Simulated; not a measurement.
# In6S8, r2SCAN: a self-consistent calculation at fixed positions

Program: an electronic-structure code (development build), plane waves with its own PAW datasets. The cell is disordered. It was generated, and needn't be a real material.

## Input

Lengths are in Å, energies in eV and positions fractional. Keys for the starting density, mixing and convergence are left out.

```yaml
crystal:
  lattice:
    - [5.813194, 0.524969, -0.676425]
    - [-1.632256, 6.997377, -1.163918]
    - [0.516939, 1.039446, 7.914974]
  atoms:
    - { symbol: In, position: [0.019233, 0.006949, 0.693186] }
    - { symbol: In, position: [0.020937, 0.256447, 0.009359] }
    - { symbol: In, position: [0.280274, 0.219276, 0.408493] }
    - { symbol: In, position: [0.964519, 0.582092, 0.776053] }
    - { symbol: In, position: [0.02565, 0.64087, 0.165123] }
    - { symbol: In, position: [0.557213, 0.733314, 0.273349] }
    - { symbol: S, position: [0.527144, 0.901845, 0.694921] }
    - { symbol: S, position: [0.672985, 0.127269, 0.225163] }
    - { symbol: S, position: [0.510423, 0.536112, 0.613782] }
    - { symbol: S, position: [0.192297, 0.728646, 0.4951] }
    - { symbol: S, position: [0.487928, 0.206985, 0.885497] }
    - { symbol: S, position: [0.282705, 0.975044, 0.095302] }
    - { symbol: S, position: [0.838562, 0.355919, 0.472753] }
    - { symbol: S, position: [0.418086, 0.560638, 0.939586] }
kpoints:
  mp_grid: { grid: [3, 3, 3], shift: [0.0, 0.0, 0.0] }
magnetization:
  spin_polarized: false
scf:
  occupations: { method: fermi_dirac }
  lower_state_search: "off"
hamiltonian:
  pseudopotentials: { kind: paw }
  xc: r2scan
basis:
  ecutwfc: 500
```

## Result

- Free energy: -40914.0891 eV per cell, -2922.4349 eV per atom (its zero depends on the PAW datasets)
- Energy extrapolated to zero smearing: -40913.9604 eV per cell
- Valence electrons: 126
- k-points at the start of the run: 14
- Spin: not polarised

Electrons near each atom are the smooth valence density's integral over a sphere (radii in Å: In 1.40, S 1.32). The spheres may overlap, only waves up to 11 Å⁻¹ are summed, and the values aren't ionic charges.

| Atom | Electrons |
|---|---|
| In 1 | 11.27 |
| In 2 | 11.32 |
| In 3 | 11.23 |
| In 4 | 11.29 |
| In 5 | 11.34 |
| In 6 | 11.27 |
| S 7 | 5.04 |
| S 8 | 5.09 |
| S 9 | 5.05 |
| S 10 | 5.18 |
| S 11 | 5.00 |
| S 12 | 5.17 |
| S 13 | 5.07 |
| S 14 | 5.08 |

Long-wave Fourier components of the smooth valence density, as its integral over the cell times exp(-iG·r), in electrons:

| h k l | d, Å | Re | Im |
|---|---|---|---|
| 0 0 1 | 7.983 | 1.77 | -1.54 |
| 0 1 0 | 7.218 | -4.67 | 1.97 |
| 1 0 0 | 5.829 | 13.3 | -11.3 |
| 0 1 -1 | 5.500 | -6.17 | -3.73 |
| 0 1 1 | 5.219 | -1.56 | -1.19 |
| 1 -1 0 | 4.826 | -1.40 | -0.38 |
| 1 0 -1 | 4.810 | 11.6 | -10.0 |
| 1 0 1 | 4.611 | 6.84 | 12.4 |
| 1 1 0 | 4.291 | -9.47 | -9.98 |
| 1 -1 -1 | 4.133 | -15.2 | -0.39 |
| 1 -1 1 | 4.127 | -3.69 | 8.73 |
| 0 0 2 | 3.991 | -9.97 | -4.01 |
| 1 1 -1 | 3.885 | -0.76 | -8.58 |
| 1 1 1 | 3.683 | -6.68 | 9.71 |

This state isn't known to be the ground state.
